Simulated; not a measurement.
# Pb2F6Cs2, a composed functional: a self-consistent calculation at fixed positions

Program: an electronic-structure code (development build), plane waves with its own PAW datasets. The cell is strained, with displaced atoms. It was generated, and needn't be a real material.

## Input

Lengths are in Å, energies in eV and positions fractional. Keys for the starting density, mixing and convergence are left out.

```yaml
crystal:
  lattice:
    - [10.010268, 0.244124, -0.184314]
    - [0.122062, 4.657273, 0.008395]
    - [-0.092157, 0.008395, 4.862757]
  atoms:
    - { symbol: Pb, position: [0.999457, 0.017107, 0.009723] }
    - { symbol: Pb, position: [0.500933, 0.953325, 0.966751] }
    - { symbol: F, position: [0.257481, 0.983898, 0.026128] }
    - { symbol: F, position: [0.744861, 0.981693, 0.007604] }
    - { symbol: F, position: [0.011923, 0.511844, 0.009926] }
    - { symbol: F, position: [0.506018, 0.448003, 0.000222] }
    - { symbol: F, position: [0.016742, 0.010817, 0.512099] }
    - { symbol: F, position: [0.498235, 0.986331, 0.515575] }
    - { symbol: Cs, position: [0.249822, 0.489025, 0.503609] }
    - { symbol: Cs, position: [0.763767, 0.487705, 0.491459] }
kpoints:
  mp_grid: { grid: [2, 4, 4], shift: [0.5, 0.5, 0.0] }
magnetization:
  spin_polarized: false
scf:
  occupations: { method: fermi_dirac }
  lower_state_search: "off"
hamiltonian:
  pseudopotentials: { kind: paw }
  xc: { exchange: r2scan, correlation: pbe }
basis:
  ecutwfc: 500
```

## Result

- Free energy: -40076.6188 eV per cell, -4007.6619 eV per atom (its zero depends on the PAW datasets)
- Energy extrapolated to zero smearing: -40076.6188 eV per cell
- Valence electrons: 88
- k-points at the start of the run: 16
- Spin: not polarised

Electrons near each atom are the smooth valence density's integral over a sphere (radii in Å: Pb 1.40, F 0.96, Cs 1.40). The spheres may overlap, only waves up to 11 Å⁻¹ are summed, and the values aren't ionic charges.

| Atom | Electrons |
|---|---|
| Pb 1 | 11.79 |
| Pb 2 | 11.87 |
| F 3 | 6.70 |
| F 4 | 6.71 |
| F 5 | 6.74 |
| F 6 | 6.74 |
| F 7 | 6.72 |
| F 8 | 6.73 |
| Cs 9 | 6.68 |
| Cs 10 | 6.68 |

Long-wave Fourier components of the smooth valence density, as the integral over the cell of the density times exp(-iG·r), in electrons:

| h k l | d, Å | Re | Im |
|---|---|---|---|
| 1 0 0 | 9.995 | 0.03 | -1.00 |
| 2 0 0 | 4.998 | 22.8 | -1.58 |
| 0 0 1 | 4.860 | 22.6 | 0.64 |
| 0 1 0 | 4.653 | 22.5 | 1.01 |
| 1 0 -1 | 4.437 | -0.48 | 3.87 |
| 1 0 1 | 4.308 | -1.14 | -2.34 |
| 1 1 0 | 4.303 | -0.91 | -2.82 |
| 1 -1 0 | 4.139 | -0.92 | 2.02 |
| 2 0 -1 | 3.551 | 13.0 | -4.03 |
| 2 1 0 | 3.495 | 12.7 | -0.81 |
| 2 0 1 | 3.421 | 12.6 | 2.48 |
| 0 1 1 | 3.369 | 11.4 | 3.10 |
| 0 1 -1 | 3.353 | 12.2 | 0.36 |
| 3 0 0 | 3.332 | 0.00 | -2.28 |

This state isn't known to be the ground state.
